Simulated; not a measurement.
# Ag, r2SCAN: a self-consistent calculation at fixed positions

Program: an electronic-structure code (development build), plane waves with its own PAW datasets. The system is an isolated atom, molecule or cluster in a periodic box.

## Input

Lengths are in Å, energies in eV and positions fractional. Keys for the starting density, mixing and convergence are left out.

```yaml
crystal:
  lattice:
    - [7.633593, 0.0, 0.0]
    - [0.0, 7.633593, 0.0]
    - [0.0, 0.0, 7.633593]
  atoms:
    - { symbol: Ag, position: [0.5, 0.5, 0.5], spin: 1.0 }
kpoints:
  mp_grid: { grid: [1, 1, 1], shift: [0.0, 0.0, 0.0] }
magnetization:
  spin_polarized: true
scf:
  occupations: { method: fermi_dirac }
hamiltonian:
  pseudopotentials: { kind: paw }
  xc: r2scan
basis:
  ecutwfc: 500
```

## Result

- Free energy: -7601.1253 eV per cell, -7601.1253 eV per atom (its zero depends on the PAW datasets)
- Energy extrapolated to zero smearing: -7601.1247 eV per cell
- Valence electrons: 19
- k-points at the start of the run: 1
- Spin: collinear
- Total spin moment of the cell: about -1.0 μB

Electrons near each atom are the smooth valence density's integral over a sphere (radii in Å: Ag 1.40). The spheres may overlap, only waves up to 11 Å⁻¹ are summed, and the values aren't ionic charges. The spin moments are the program's own, from other spheres that don't overlap.

| Atom | Electrons | Spin moment, μB |
|---|---|---|
| Ag 1 | 17.80 | -0.97 |

Long-wave Fourier components of the smooth valence density, as its integral over the cell times exp(-iG·r), in electrons:

| h k l | d, Å | Re | Im |
|---|---|---|---|
| 0 0 1 | 7.634 | -17.7 | 0.00 |
| 0 1 0 | 7.634 | -17.7 | 0.00 |
| 1 0 0 | 7.634 | -17.7 | 0.00 |
| 0 1 1 | 5.398 | 16.5 | 0.00 |
| 0 1 -1 | 5.398 | 16.5 | 0.00 |
| 1 0 1 | 5.398 | 16.5 | 0.00 |
| 1 0 -1 | 5.398 | 16.5 | 0.00 |
| 1 1 0 | 5.398 | 16.5 | 0.00 |
| 1 -1 0 | 5.398 | 16.5 | 0.00 |
| 1 1 1 | 4.407 | -15.5 | 0.00 |
| 1 1 -1 | 4.407 | -15.5 | 0.00 |
| 1 -1 1 | 4.407 | -15.5 | 0.00 |
| 1 -1 -1 | 4.407 | -15.5 | 0.00 |
| 0 0 2 | 3.817 | 14.6 | 0.00 |

This state isn't known to be the ground state.
